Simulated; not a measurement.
# Cu4La4Mg2, r2SCAN: a self-consistent calculation at fixed positions

Program: an electronic-structure code (development build), plane waves with its own PAW datasets. The cell matches entry 7222590 of the Crystallography Open Database, at 0.977 times its volume per atom.

## Input

Lengths are in Å, energies in eV and positions fractional. Keys for the starting density, mixing and convergence are left out.

```yaml
crystal:
  lattice:
    - [7.860764, 0.0, 0.0]
    - [0.0, 7.860764, 0.0]
    - [0.0, 0.0, 3.933012]
  atoms:
    - { symbol: Cu, position: [0.3805, 0.8805, 0.0] }
    - { symbol: Cu, position: [0.1195, 0.3805, 0.0] }
    - { symbol: Cu, position: [0.6195, 0.1195, 0.0] }
    - { symbol: Cu, position: [0.8805, 0.6195, 0.0] }
    - { symbol: La, position: [0.17368, 0.67368, 0.5] }
    - { symbol: La, position: [0.32632, 0.17368, 0.5] }
    - { symbol: La, position: [0.82632, 0.32632, 0.5] }
    - { symbol: La, position: [0.67368, 0.82632, 0.5] }
    - { symbol: Mg, position: [0.0, 0.0, 0.0] }
    - { symbol: Mg, position: [0.5, 0.5, 0.0] }
kpoints:
  mp_grid: { grid: [3, 3, 5], shift: [0.5, 0.5, 0.0] }
magnetization:
  spin_polarized: false
scf:
  occupations: { method: fermi_dirac }
  lower_state_search: "off"
hamiltonian:
  pseudopotentials: { kind: paw }
  xc: r2scan
basis:
  ecutwfc: 500
```

## Result

- Free energy: -55438.3430 eV per cell, -5543.8343 eV per atom (its zero depends on the PAW datasets)
- Energy extrapolated to zero smearing: -55438.1963 eV per cell
- Valence electrons: 140
- k-points at the start of the run: 9
- Spin: not polarised

Electrons near each atom are the smooth valence density's integral over a sphere (radii in Å: Cu 1.40, La 1.40, Mg 1.40). The spheres may overlap, only waves up to 11 Å⁻¹ are summed, and the values aren't ionic charges.

| Atom | Electrons |
|---|---|
| Cu 1 | 18.54 |
| Cu 2 | 18.54 |
| Cu 3 | 18.54 |
| Cu 4 | 18.54 |
| La 5 | 8.22 |
| La 6 | 8.22 |
| La 7 | 8.22 |
| La 8 | 8.22 |
| Mg 9 | 8.89 |
| Mg 10 | 8.89 |

Long-wave Fourier components of the smooth valence density, as its integral over the cell times exp(-iG·r), in electrons:

| h k l | d, Å | Re | Im |
|---|---|---|---|
| 1 1 0 | 5.558 | -26.4 | 0.00 |
| 1 -1 0 | 5.558 | -26.4 | 0.00 |
| 0 0 1 | 3.933 | 57.3 | 0.00 |
| 0 2 0 | 3.930 | 7.04 | 0.00 |
| 2 0 0 | 3.930 | 7.04 | 0.00 |
| 1 2 0 | 3.515 | 27.8 | 0.00 |
| 1 -2 0 | 3.515 | -27.8 | 0.00 |
| 2 1 0 | 3.515 | -27.8 | 0.00 |
| 2 -1 0 | 3.515 | 27.8 | 0.00 |
| 1 1 1 | 3.211 | -13.8 | 0.00 |
| 1 1 -1 | 3.211 | -13.8 | 0.00 |
| 1 -1 1 | 3.211 | -13.8 | 0.00 |
| 1 -1 -1 | 3.211 | -13.8 | 0.00 |
| 0 2 1 | 2.780 | 25.4 | 0.00 |

This state isn't known to be the ground state.
